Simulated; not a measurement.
# K4Ag2Sb2, r2SCAN: a self-consistent calculation at fixed positions

Program: an electronic-structure code (development build), plane waves with its own PAW datasets. The cell is a known structure type with other elements put in, at an estimated volume. It was generated, and needn't be a real material.

## Input

Lengths are in Å, energies in eV and positions fractional. Keys for the starting density, mixing and convergence are left out.

```yaml
crystal:
  lattice:
    - [5.190518, 4.102685, 0.0]
    - [5.190518, -4.102685, 0.0]
    - [0.0, 0.0, -6.236909]
  atoms:
    - { symbol: K, position: [0.6873, 0.9699, 0.753] }
    - { symbol: K, position: [0.3127, 0.0301, 0.253] }
    - { symbol: K, position: [0.9699, 0.6873, 0.247] }
    - { symbol: K, position: [0.0301, 0.3127, 0.747] }
    - { symbol: Ag, position: [0.4982, 0.4982, 0.0] }
    - { symbol: Ag, position: [0.5018, 0.5018, 0.5] }
    - { symbol: Sb, position: [0.2419, 0.7581, 0.75] }
    - { symbol: Sb, position: [0.7581, 0.2419, 0.25] }
kpoints:
  mp_grid: { grid: [3, 3, 3], shift: [0.0, 0.0, 0.0] }
magnetization:
  spin_polarized: false
scf:
  occupations: { method: gaussian, width: 0.1204 }
  lower_state_search: "off"
hamiltonian:
  pseudopotentials: { kind: paw }
  xc: r2scan
basis:
  ecutwfc: 500
```

## Result

- Free energy: -34380.0203 eV per cell, -4297.5025 eV per atom (its zero depends on the PAW datasets)
- Energy extrapolated to zero smearing: -34380.0203 eV per cell
- Valence electrons: 104
- k-points at the start of the run: 8
- Spin: not polarised

Electrons near each atom are the smooth valence density's integral over a sphere (radii in Å: K 1.40, Ag 1.40, Sb 1.40). The spheres may overlap, only waves up to 11 Å⁻¹ are summed, and the values aren't ionic charges.

| Atom | Electrons |
|---|---|
| K 1 | 7.84 |
| K 2 | 7.84 |
| K 3 | 7.84 |
| K 4 | 7.84 |
| Ag 5 | 18.12 |
| Ag 6 | 18.12 |
| Sb 7 | 13.23 |
| Sb 8 | 13.23 |

Long-wave Fourier components of the smooth valence density, as the integral over the cell of the density times exp(-iG·r), in electrons:

| h k l | d, Å | Re | Im |
|---|---|---|---|
| 0 1 0 | 6.437 | -24.1 | 0.00 |
| 1 0 0 | 6.437 | -24.1 | 0.00 |
| 1 1 0 | 5.191 | 42.3 | 0.00 |
| 0 1 1 | 4.479 | -13.7 | -0.08 |
| 0 1 -1 | 4.479 | 13.7 | -0.08 |
| 1 0 1 | 4.479 | 13.7 | -0.08 |
| 1 0 -1 | 4.479 | -13.7 | -0.08 |
| 1 -1 0 | 4.103 | 2.72 | 0.00 |
| 1 1 1 | 3.990 | 0.00 | 1.06 |
| 1 1 -1 | 3.990 | 0.00 | 1.06 |
| 1 -1 1 | 3.428 | -19.9 | 0.00 |
| 1 -1 -1 | 3.428 | 19.9 | 0.00 |
| 0 2 0 | 3.219 | 10.3 | 0.00 |
| 2 0 0 | 3.219 | 10.3 | 0.00 |

This state isn't known to be the ground state.
